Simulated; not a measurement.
# AuPbTb, PBE: a self-consistent calculation at fixed positions

Program: an electronic-structure code (development build), plane waves with its own PAW datasets. The cell is strained, with displaced atoms. It was generated, and needn't be a real material.

## Input

Lengths are in Å, energies in eV and positions fractional. Keys for the starting density, mixing and convergence are left out.

```yaml
crystal:
  lattice:
    - [0.000924, 3.409938, 3.41241]
    - [3.408915, -0.006751, 3.420085]
    - [3.405331, 3.414029, -0.003167]
  atoms:
    - { symbol: Au, position: [0.264465, 0.192234, 0.256563] }
    - { symbol: Pb, position: [0.003109, 0.060253, 0.925388] }
    - { symbol: Tb, position: [0.52231, 0.521046, 0.542028] }
kpoints:
  mp_grid: { grid: [5, 5, 5], shift: [0.0, 0.5, 0.5] }
magnetization:
  spin_polarized: false
scf:
  occupations: { method: fermi_dirac }
  lower_state_search: "off"
hamiltonian:
  pseudopotentials: { kind: paw }
  xc: pbe
basis:
  ecutwfc: 420
```

## Result

- Free energy: -34995.4250 eV per cell, -11665.1417 eV per atom (its zero depends on the PAW datasets)
- Energy extrapolated to zero smearing: -34994.9992 eV per cell
- Valence electrons: 52
- k-points at the start of the run: 63
- Spin: not polarised

Electrons near each atom are the smooth valence density's integral over a sphere (radii in Å: Au 1.40, Pb 1.40, Tb 1.40). The spheres may overlap, only waves up to 11 Å⁻¹ are summed, and the values aren't ionic charges.

| Atom | Electrons |
|---|---|
| Au 1 | 18.04 |
| Pb 2 | 12.20 |
| Tb 3 | 16.96 |

Long-wave Fourier components of the smooth valence density, as its integral over the cell times exp(-iG·r), in electrons:

| h k l | d, Å | Re | Im |
|---|---|---|---|
| 0 1 0 | 3.948 | 0.16 | -15.0 |
| 0 0 1 | 3.943 | -5.44 | -6.29 |
| 1 1 1 | 3.938 | -5.72 | 21.6 |
| 1 0 0 | 3.936 | -5.51 | -12.4 |
| 1 1 0 | 3.418 | 7.61 | -10.2 |
| 1 0 1 | 3.415 | 6.44 | 0.38 |
| 0 1 1 | 3.407 | 7.85 | -8.26 |
| 0 1 -1 | 2.420 | 21.8 | 0.67 |
| 1 2 1 | 2.414 | 20.7 | -2.55 |
| 1 -1 0 | 2.413 | 23.2 | -2.14 |
| 2 1 1 | 2.412 | 22.4 | -4.49 |
| 1 0 -1 | 2.411 | 23.8 | -1.92 |
| 1 1 2 | 2.411 | 20.7 | -2.29 |
| 1 2 0 | 2.063 | -8.66 | 5.92 |

This state isn't known to be the ground state.
